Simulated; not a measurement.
# Bi2F2O4Se2, PBE with spin-orbit coupling: a self-consistent calculation at fixed positions

Program: an electronic-structure code (development build), plane waves with its own PAW datasets. The cell is a known structure type with other elements put in, at an estimated volume. It was generated, and needn't be a real material.

## Input

Lengths are in Å, energies in eV and positions fractional. Keys for the starting density, mixing and convergence are left out.

```yaml
crystal:
  lattice:
    - [6.897026, 0.0, 0.0]
    - [0.0, 5.642059, 0.0]
    - [-1.371693, 0.0, 4.447716]
  atoms:
    - { symbol: Bi, position: [0.2854, 0.25, 0.1543] }
    - { symbol: Bi, position: [0.7146, 0.75, 0.8457] }
    - { symbol: F, position: [0.877, 0.25, 0.766] }
    - { symbol: F, position: [0.123, 0.75, 0.234] }
    - { symbol: O, position: [0.6976, 0.0422, 0.3319] }
    - { symbol: O, position: [0.3024, 0.5422, 0.6681] }
    - { symbol: O, position: [0.3024, 0.9578, 0.6681] }
    - { symbol: O, position: [0.6976, 0.4578, 0.3319] }
    - { symbol: Se, position: [0.8305, 0.25, 0.4221] }
    - { symbol: Se, position: [0.1695, 0.75, 0.5779] }
kpoints:
  mp_grid: { grid: [3, 3, 4], shift: [0.0, 0.0, 0.0] }
magnetization:
  noncollinear: true
  spin_orbit: true
scf:
  occupations: { method: fermi_dirac }
hamiltonian:
  pseudopotentials: { kind: paw_fr }
  xc: pbe
basis:
  ecutwfc: 420
```

## Result

- Free energy: -39685.7151 eV per cell, -3968.5715 eV per atom (its zero depends on the PAW datasets)
- Energy extrapolated to zero smearing: -39685.7133 eV per cell
- Valence electrons: 100
- k-points at the start of the run: 14
- Spin: spinor wavefunctions, with every site's spin moment under 0.01 μB

Electrons near each atom are the smooth valence density's integral over a sphere (radii in Å: Bi 1.40, F 0.96, O 0.95, Se 1.40). The spheres may overlap, only waves up to 11 Å⁻¹ are summed, and the values aren't ionic charges.

| Atom | Electrons |
|---|---|
| Bi 1 | 12.74 |
| Bi 2 | 12.74 |
| F 3 | 6.99 |
| F 4 | 6.99 |
| O 5 | 6.09 |
| O 6 | 6.09 |
| O 7 | 6.09 |
| O 8 | 6.09 |
| Se 9 | 19.90 |
| Se 10 | 19.90 |

Long-wave Fourier components of the smooth valence density, as its integral over the cell times exp(-iG·r), in electrons:

| h k l | d, Å | Re | Im |
|---|---|---|---|
| 1 0 0 | 6.591 | 10.4 | 0.00 |
| 0 0 1 | 4.448 | -19.7 | 0.00 |
| 1 0 -1 | 4.325 | -11.6 | 0.00 |
| 1 1 0 | 4.286 | 15.2 | 0.00 |
| 1 -1 0 | 4.286 | -15.2 | 0.00 |
| 0 1 1 | 3.493 | -19.2 | 0.00 |
| 0 1 -1 | 3.493 | 19.2 | 0.00 |
| 1 1 -1 | 3.432 | -36.6 | 0.00 |
| 1 -1 -1 | 3.432 | 36.6 | 0.00 |
| 2 0 0 | 3.295 | -42.1 | 0.00 |
| 1 0 1 | 3.267 | -4.87 | 0.00 |
| 2 0 -1 | 3.125 | 14.9 | 0.00 |
| 2 1 0 | 2.845 | 31.6 | 0.00 |
| 2 -1 0 | 2.845 | -31.6 | 0.00 |

This state isn't known to be the ground state.
